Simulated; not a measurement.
# Na2N4P2, HSE06: a self-consistent calculation at fixed positions

Program: an electronic-structure code (development build), plane waves with its own PAW datasets. The cell is strained, with displaced atoms. It was generated, and needn't be a real material.

## Input

Lengths are in Å, energies in eV and positions fractional. Keys for the starting density, mixing and convergence are left out.

```yaml
crystal:
  lattice:
    - [-2.438031, 2.351067, 3.518617]
    - [2.480454, -2.384067, 3.572374]
    - [2.500047, 2.446083, -3.542137]
  atoms:
    - { symbol: Na, position: [0.50139, 0.499639, 0.970138] }
    - { symbol: Na, position: [0.233486, 0.752681, 0.488795] }
    - { symbol: "N", position: [0.381721, 0.252457, 0.397894] }
    - { symbol: "N", position: [0.768277, 0.108352, 0.092186] }
    - { symbol: "N", position: [0.855234, 8.1e-05, 0.612293] }
    - { symbol: "N", position: [0.011024, 0.617459, 0.874144] }
    - { symbol: P, position: [0.994173, 0.002326, 0.96531] }
    - { symbol: P, position: [0.76583, 0.24238, 0.497582] }
kpoints:
  mp_grid: { grid: [3, 3, 3], shift: [0, 0, 0] }
magnetization:
  spin_polarized: false
scf:
  occupations: { method: fermi_dirac }
hamiltonian:
  pseudopotentials: { kind: paw }
  xc: hse06
basis:
  ecutwfc: 420
```

## Result

The hybrid ran on the mesh above. Its free energy and density were then corrected to a 5×5×5 mesh, by adding the change that a PBE run showed between the two meshes.

- Free energy: -6024.4610 eV per cell, -753.0576 eV per atom (its zero depends on the PAW datasets)
- Valence electrons: 48
- k-points at the start of the run: 14
- Spin: not polarised

Electrons near each atom are the smooth valence density's integral over a sphere (radii in Å: Na 1.40, N 1.02, P 1.39). The spheres may overlap, only waves up to 11 Å⁻¹ are summed, and the values aren't ionic charges.

| Atom | Electrons |
|---|---|
| Na 1 | 8.58 |
| Na 2 | 8.50 |
| N 3 | 5.25 |
| N 4 | 5.41 |
| N 5 | 5.67 |
| N 6 | 5.27 |
| P 7 | 8.18 |
| P 8 | 7.52 |

Long-wave Fourier components of the smooth valence density, as the integral over the cell of the density times exp(-iG·r), in electrons:

| h k l | d, Å | Re | Im |
|---|---|---|---|
| 0 1 0 | 4.098 | -0.31 | 0.74 |
| 1 0 -1 | 4.051 | 0.01 | 2.72 |
| 0 1 -1 | 3.991 | -2.18 | 0.30 |
| 1 0 0 | 3.954 | 0.21 | -0.41 |
| 1 1 -1 | 3.545 | 1.34 | -1.81 |
| 0 0 1 | 3.499 | -0.21 | 2.11 |
| 1 -1 0 | 3.411 | -0.02 | 0.64 |
| 1 1 0 | 2.492 | 14.1 | 9.39 |
| 1 -1 -1 | 2.490 | 8.07 | 0.39 |
| 1 1 -2 | 2.489 | 14.2 | 6.57 |
| 0 2 -1 | 2.477 | 14.0 | -10.1 |
| 2 0 -1 | 2.439 | 13.0 | -7.91 |
| 1 -1 1 | 2.398 | 7.46 | 2.27 |
| 1 2 -1 | 2.145 | -7.07 | -7.08 |

This state isn't known to be the ground state.
